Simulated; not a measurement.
# Gd2Zn6Ge3, PBE: a self-consistent calculation at fixed positions

Program: an electronic-structure code (development build), plane waves with its own PAW datasets. The cell is strained, with displaced atoms. It was generated, and needn't be a real material.

## Input

Lengths are in Å, energies in eV and positions fractional. Keys for the starting density, mixing and convergence are left out.

```yaml
crystal:
  lattice:
    - [3.637858, 6.377578, -0.013562]
    - [-3.851687, 6.501032, -0.029914]
    - [0.008677, -0.013319, 3.974964]
  atoms:
    - { symbol: Gd, position: [0.330533, 0.30915, 0.00382] }
    - { symbol: Gd, position: [0.705361, 0.634873, 0.009502] }
    - { symbol: Zn, position: [0.727183, 0.306606, 0.458206] }
    - { symbol: Zn, position: [0.276216, 0.002752, 0.516894] }
    - { symbol: Zn, position: [0.991197, 0.736132, 0.480828] }
    - { symbol: Ge, position: [0.384321, 0.634301, 0.453712] }
    - { symbol: Ge, position: [0.613048, 0.995476, 0.534342] }
    - { symbol: Ge, position: [2.8e-05, 0.395094, 0.449277] }
    - { symbol: Zn, position: [0.217784, 0.795787, 0.006105] }
    - { symbol: Zn, position: [0.805536, 0.975235, 0.940468] }
    - { symbol: Zn, position: [0.966799, 0.253247, 0.006749] }
kpoints:
  mp_grid: { grid: [3, 3, 5], shift: [0.0, 0.5, 0.0] }
magnetization:
  spin_polarized: false
scf:
  occupations: { method: fermi_dirac }
  lower_state_search: "off"
hamiltonian:
  pseudopotentials: { kind: paw }
  xc: pbe
basis:
  ecutwfc: 420
```

## Result

- Free energy: -51450.5162 eV per cell, -4677.3197 eV per atom (its zero depends on the PAW datasets)
- Energy extrapolated to zero smearing: -51449.6873 eV per cell
- Valence electrons: 150
- k-points at the start of the run: 23
- Spin: not polarised

Electrons near each atom are the smooth valence density's integral over a sphere (radii in Å: Gd 1.40, Zn 1.40, Ge 1.40). The spheres may overlap, only waves up to 11 Å⁻¹ are summed, and the values aren't ionic charges.

| Atom | Electrons |
|---|---|
| Gd 1 | 15.92 |
| Gd 2 | 16.08 |
| Zn 3 | 11.40 |
| Zn 4 | 11.36 |
| Zn 5 | 11.46 |
| Ge 6 | 13.33 |
| Ge 7 | 13.36 |
| Ge 8 | 13.54 |
| Zn 9 | 11.62 |
| Zn 10 | 11.69 |
| Zn 11 | 11.85 |

Long-wave Fourier components of the smooth valence density, as its integral over the cell times exp(-iG·r), in electrons:

| h k l | d, Å | Re | Im |
|---|---|---|---|
| 0 1 0 | 6.567 | -2.02 | 0.93 |
| 1 1 0 | 6.437 | -3.52 | -5.64 |
| 1 0 0 | 6.381 | 5.87 | 3.68 |
| 0 0 1 | 3.975 | -6.60 | -5.31 |
| 1 2 0 | 3.777 | -9.62 | 29.5 |
| 1 -1 0 | 3.743 | -8.95 | 7.56 |
| 2 1 0 | 3.671 | -4.86 | -16.0 |
| 0 1 -1 | 3.411 | -0.89 | -15.9 |
| 1 1 -1 | 3.392 | 5.09 | 3.96 |
| 0 1 1 | 3.390 | -3.33 | 8.92 |
| 1 0 1 | 3.374 | 0.72 | -0.95 |
| 1 0 -1 | 3.373 | 6.78 | 4.28 |
| 1 1 1 | 3.372 | -7.40 | -3.31 |
| 0 2 0 | 3.283 | -12.6 | 8.59 |

This state isn't known to be the ground state.
